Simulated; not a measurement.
# Br6Bi2Hg, PBE0: a self-consistent calculation at fixed positions

Program: an electronic-structure code (development build), plane waves with its own PAW datasets. The cell is a crystal's, with a point defect. It was generated, and needn't be a real material.

## Input

Lengths are in Å, energies in eV and positions fractional. Keys for the starting density, mixing and convergence are left out.

```yaml
crystal:
  lattice:
    - [3.695092, 6.347744, 0.001048]
    - [3.680975, -6.339575, 0.015412]
    - [2.446558, 0.010072, -6.484081]
  atoms:
    - { symbol: Br, position: [0.222487, 0.212733, 0.823137] }
    - { symbol: Br, position: [0.789556, 0.801221, 0.185444] }
    - { symbol: Br, position: [0.97785, 0.621388, 0.794904] }
    - { symbol: Br, position: [0.419954, 0.041582, 0.282001] }
    - { symbol: Br, position: [0.060342, 0.397124, 0.314701] }
    - { symbol: Br, position: [0.553003, 0.955748, 0.733531] }
    - { symbol: Bi, position: [0.153228, 0.794891, 0.017032] }
    - { symbol: Bi, position: [0.830908, 0.176144, 0.979384] }
    - { symbol: Hg, position: [0.339007, 0.678458, 0.440029] }
kpoints:
  mp_grid: { grid: [2, 2, 2], shift: [0, 0, 0] }
magnetization:
  spin_polarized: false
scf:
  occupations: { method: fermi_dirac }
hamiltonian:
  pseudopotentials: { kind: paw }
  xc: pbe0
basis:
  ecutwfc: 420
```

## Result

The hybrid ran on the mesh above. Its free energy and density were then corrected to a 3×3×3 mesh, by adding the change that a PBE run showed between the two meshes.

- Free energy: -55318.9055 eV per cell, -6146.5451 eV per atom (its zero depends on the PAW datasets)
- Valence electrons: 92
- k-points at the start of the run: 8
- Spin: not polarised

Electrons near each atom are the smooth valence density's integral over a sphere (radii in Å: Br 1.40, Bi 1.40, Hg 1.40). The spheres may overlap, only waves up to 11 Å⁻¹ are summed, and the values aren't ionic charges.

| Atom | Electrons |
|---|---|
| Br 1 | 6.10 |
| Br 2 | 6.17 |
| Br 3 | 6.33 |
| Br 4 | 6.22 |
| Br 5 | 6.11 |
| Br 6 | 6.11 |
| Bi 7 | 12.83 |
| Bi 8 | 12.65 |
| Hg 9 | 18.73 |

Long-wave Fourier components of the smooth valence density, as its integral over the cell times exp(-iG·r), in electrons:

| h k l | d, Å | Re | Im |
|---|---|---|---|
| 0 0 1 | 6.489 | 10.8 | -6.14 |
| 1 -1 0 | 6.344 | -28.2 | 15.6 |
| 1 0 0 | 6.069 | 6.48 | -16.6 |
| 0 1 0 | 6.063 | 6.71 | 16.9 |
| 1 0 1 | 5.332 | 17.6 | 17.9 |
| 0 1 1 | 5.319 | 23.7 | -8.38 |
| 1 -1 1 | 4.542 | 5.22 | -12.4 |
| 1 -1 -1 | 4.531 | -4.42 | -16.3 |
| 0 1 -1 | 3.876 | 6.32 | -12.7 |
| 1 0 -1 | 3.875 | 23.6 | 10.4 |
| 1 1 1 | 3.621 | 2.44 | 0.27 |
| 2 -1 0 | 3.609 | -2.25 | 0.85 |
| 1 -2 0 | 3.605 | -6.05 | 3.64 |
| 1 1 0 | 3.454 | 11.6 | 1.93 |

This state isn't known to be the ground state.
